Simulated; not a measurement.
# GeMg2, r2SCAN: a self-consistent calculation at fixed positions

Program: an electronic-structure code (development build), plane waves with its own PAW datasets. The cell is a known structure type with other elements put in, at an estimated volume. It was generated, and needn't be a real material.

## Input

Lengths are in Å, energies in eV and positions fractional. Keys for the starting density, mixing and convergence are left out.

```yaml
crystal:
  lattice:
    - [0.0, 3.212019, 3.212019]
    - [3.212019, 0.0, 3.212019]
    - [3.212019, 3.212019, 0.0]
  atoms:
    - { symbol: Ge, position: [0.0, 0.0, 0.0] }
    - { symbol: Mg, position: [0.25, 0.25, 0.25] }
    - { symbol: Mg, position: [0.75, 0.75, 0.75] }
kpoints:
  mp_grid: { grid: [5, 5, 5], shift: [0.0, 0.0, 0.0] }
magnetization:
  spin_polarized: false
scf:
  occupations: { method: fermi_dirac }
  lower_state_search: "off"
hamiltonian:
  pseudopotentials: { kind: paw }
  xc: r2scan
basis:
  ecutwfc: 500
```

## Result

- Free energy: -8156.7166 eV per cell, -2718.9055 eV per atom (its zero depends on the PAW datasets)
- Energy extrapolated to zero smearing: -8156.7154 eV per cell
- Valence electrons: 34
- k-points at the start of the run: 10
- Spin: not polarised

Electrons near each atom are the smooth valence density's integral over a sphere (radii in Å: Ge 1.40, Mg 1.40). The spheres may overlap, only waves up to 11 Å⁻¹ are summed, and the values aren't ionic charges.

| Atom | Electrons |
|---|---|
| Ge 1 | 13.09 |
| Mg 2 | 8.89 |
| Mg 3 | 8.89 |

Long-wave Fourier components of the smooth valence density, as its integral over the cell times exp(-iG·r), in electrons:

| h k l | d, Å | Re | Im |
|---|---|---|---|
| 0 0 1 | 3.709 | 10.9 | 0.00 |
| 0 1 0 | 3.709 | 10.9 | 0.00 |
| 1 0 0 | 3.709 | 10.9 | 0.00 |
| 1 1 1 | 3.709 | 10.9 | 0.00 |
| 0 1 1 | 3.212 | -4.39 | 0.00 |
| 1 0 1 | 3.212 | -4.39 | 0.00 |
| 1 1 0 | 3.212 | -4.39 | 0.00 |
| 0 1 -1 | 2.271 | 20.3 | 0.00 |
| 1 0 -1 | 2.271 | 20.3 | 0.00 |
| 1 1 2 | 2.271 | 20.3 | 0.00 |
| 1 2 1 | 2.271 | 20.3 | 0.00 |
| 1 -1 0 | 2.271 | 20.3 | 0.00 |
| 2 1 1 | 2.271 | 20.3 | 0.00 |
| 0 1 2 | 1.937 | 6.96 | 0.00 |

This state isn't known to be the ground state.
